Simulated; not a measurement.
# Co2O6La2, r2SCAN: a self-consistent calculation at fixed positions

Program: an electronic-structure code (development build), plane waves with its own PAW datasets. The cell is a known structure type with other elements put in, at an estimated volume. It was generated, and needn't be a real material.

## Input

Lengths are in Å, energies in eV and positions fractional. Keys for the starting density, mixing and convergence are left out.

```yaml
crystal:
  lattice:
    - [0.0, 3.9588262, 3.9588262]
    - [3.9588262, 0.0, 3.9588262]
    - [3.9588262, 3.9588262, 0.0]
  atoms:
    - { symbol: Co, position: [0.0, 0.0, 0.0], spin: 4.0 }
    - { symbol: Co, position: [0.5, 0.5, 0.5], spin: -4.0 }
    - { symbol: O, position: [0.75, 0.25, 0.25] }
    - { symbol: O, position: [0.25, 0.75, 0.75] }
    - { symbol: O, position: [0.25, 0.75, 0.25] }
    - { symbol: O, position: [0.75, 0.25, 0.75] }
    - { symbol: O, position: [0.25, 0.25, 0.75] }
    - { symbol: O, position: [0.75, 0.75, 0.25] }
    - { symbol: La, position: [0.25, 0.25, 0.25] }
    - { symbol: La, position: [0.75, 0.75, 0.75] }
kpoints:
  mp_grid: { grid: [4, 4, 4], shift: [0.0, 0.0, 0.0] }
magnetization:
  spin_polarized: true
scf:
  occupations: { method: gaussian, width: 0.0152 }
hamiltonian:
  pseudopotentials: { kind: paw }
  xc: r2scan
basis:
  ecutwfc: 500
```

## Result

- Free energy: -26212.8379 eV per cell, -2621.2838 eV per atom (its zero depends on the PAW datasets)
- Energy extrapolated to zero smearing: -26212.8379 eV per cell
- Valence electrons: 92
- k-points at the start of the run: 36 (the crystal's symmetry wasn't imposed)
- Spin: collinear, with every site's spin moment under 0.01 μB

Electrons near each atom are the smooth valence density's integral over a sphere (radii in Å: Co 1.39, O 0.95, La 1.40). The spheres may overlap, only waves up to 11 Å⁻¹ are summed, and the values aren't ionic charges.

| Atom | Electrons |
|---|---|
| Co 1 | 17.14 |
| Co 2 | 17.14 |
| O 3 | 5.68 |
| O 4 | 5.68 |
| O 5 | 5.68 |
| O 6 | 5.68 |
| O 7 | 5.68 |
| O 8 | 5.68 |
| La 9 | 7.99 |
| La 10 | 7.99 |

Long-wave Fourier components of the smooth valence density, as its integral over the cell times exp(-iG·r), in electrons:

| h k l | d, Å | Re | Im |
|---|---|---|---|
| 0 1 1 | 3.959 | 26.5 | 0.00 |
| 1 0 1 | 3.959 | 26.5 | 0.00 |
| 1 1 0 | 3.959 | 26.5 | 0.00 |
| 1 2 1 | 2.799 | 22.3 | 0.00 |
| 2 1 1 | 2.799 | 22.3 | 0.00 |
| 0 1 -1 | 2.799 | 22.2 | 0.00 |
| 1 0 -1 | 2.799 | 22.2 | 0.00 |
| 1 1 2 | 2.799 | 22.2 | 0.00 |
| 1 -1 0 | 2.799 | 22.3 | 0.00 |
| 0 0 2 | 2.286 | -4.78 | 0.00 |
| 0 2 0 | 2.286 | -4.77 | 0.00 |
| 2 0 0 | 2.286 | -4.77 | 0.00 |
| 2 2 2 | 2.286 | -4.77 | 0.00 |
| 0 2 2 | 1.979 | 39.3 | 0.00 |

This state isn't known to be the ground state.
